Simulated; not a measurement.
# W3O10H2, PBE: a self-consistent calculation at fixed positions

Program: an electronic-structure code (development build), plane waves with its own PAW datasets. The cell is disordered. It was generated, and needn't be a real material.

## Input

Lengths are in Å, energies in eV and positions fractional. Keys for the starting density, mixing and convergence are left out.

```yaml
crystal:
  lattice:
    - [5.845264, -0.465742, -1.331496]
    - [-0.510476, 5.789564, -0.45934]
    - [0.65283, -0.30103, 5.31303]
  atoms:
    - { symbol: W, position: [0.235824, 0.99151, 0.492697] }
    - { symbol: W, position: [0.709737, 0.289553, 0.355685] }
    - { symbol: O, position: [0.671462, 0.995503, 0.683591] }
    - { symbol: O, position: [0.561941, 0.313804, 0.804877] }
    - { symbol: H, position: [0.819853, 0.594382, 0.712726] }
    - { symbol: H, position: [0.874489, 0.724112, 0.394429] }
    - { symbol: O, position: [0.150402, 0.405397, 0.260791] }
    - { symbol: O, position: [0.588244, 0.59639, 0.075852] }
    - { symbol: O, position: [0.285429, 0.116219, 0.045218] }
    - { symbol: O, position: [0.911683, 0.592451, 0.101801] }
    - { symbol: O, position: [0.870868, 0.916858, 0.161287] }
    - { symbol: O, position: [0.567587, 0.906771, 0.993049] }
    - { symbol: W, position: [0.202524, 0.524977, 0.778701] }
    - { symbol: O, position: [0.544966, 0.715036, 0.439081] }
    - { symbol: O, position: [0.970479, 0.135628, 0.937731] }
kpoints:
  mp_grid: { grid: [3, 3, 4], shift: [0.5, 0.0, 0.0] }
magnetization:
  spin_polarized: false
scf:
  occupations: { method: fermi_dirac }
  lower_state_search: "off"
hamiltonian:
  pseudopotentials: { kind: paw }
  xc: pbe
basis:
  ecutwfc: 420
```

## Result

- Free energy: -36811.1812 eV per cell, -2454.0787 eV per atom (its zero depends on the PAW datasets)
- Energy extrapolated to zero smearing: -36810.9579 eV per cell
- Valence electrons: 104
- k-points at the start of the run: 19
- Spin: not polarised

Electrons near each atom are the smooth valence density's integral over a sphere (radii in Å: W 1.40, O 0.95, H 0.66). The spheres may overlap, only waves up to 11 Å⁻¹ are summed, and the values aren't ionic charges.

| Atom | Electrons |
|---|---|
| W 1 | 11.55 |
| W 2 | 11.50 |
| O 3 | 5.23 |
| O 4 | 5.28 |
| H 5 | 0.46 |
| H 6 | 0.43 |
| O 7 | 5.26 |
| O 8 | 5.27 |
| O 9 | 5.24 |
| O 10 | 5.30 |
| O 11 | 5.29 |
| O 12 | 5.23 |
| W 13 | 11.53 |
| O 14 | 5.26 |
| O 15 | 5.22 |

Long-wave Fourier components of the smooth valence density, as its integral over the cell times exp(-iG·r), in electrons:

| h k l | d, Å | Re | Im |
|---|---|---|---|
| 1 0 0 | 5.907 | -4.30 | 1.79 |
| 0 1 0 | 5.694 | 2.00 | -5.80 |
| 0 0 1 | 5.267 | 5.24 | -4.84 |
| 1 -1 0 | 4.475 | -1.79 | 3.33 |
| 0 1 -1 | 4.220 | -4.79 | 0.82 |
| 1 0 -1 | 4.189 | -5.27 | 8.68 |
| 1 1 0 | 3.805 | -2.95 | -1.69 |
| 1 0 1 | 3.716 | 13.4 | -0.72 |
| 0 1 1 | 3.589 | -3.38 | 1.01 |
| 1 -1 1 | 3.472 | 1.20 | 1.08 |
| 1 1 -1 | 3.397 | 2.70 | 4.51 |
| 1 -1 -1 | 3.352 | 16.0 | 11.1 |
| 2 0 0 | 2.953 | -9.61 | -15.9 |
| 0 2 0 | 2.847 | 12.5 | -1.87 |

This state isn't known to be the ground state.
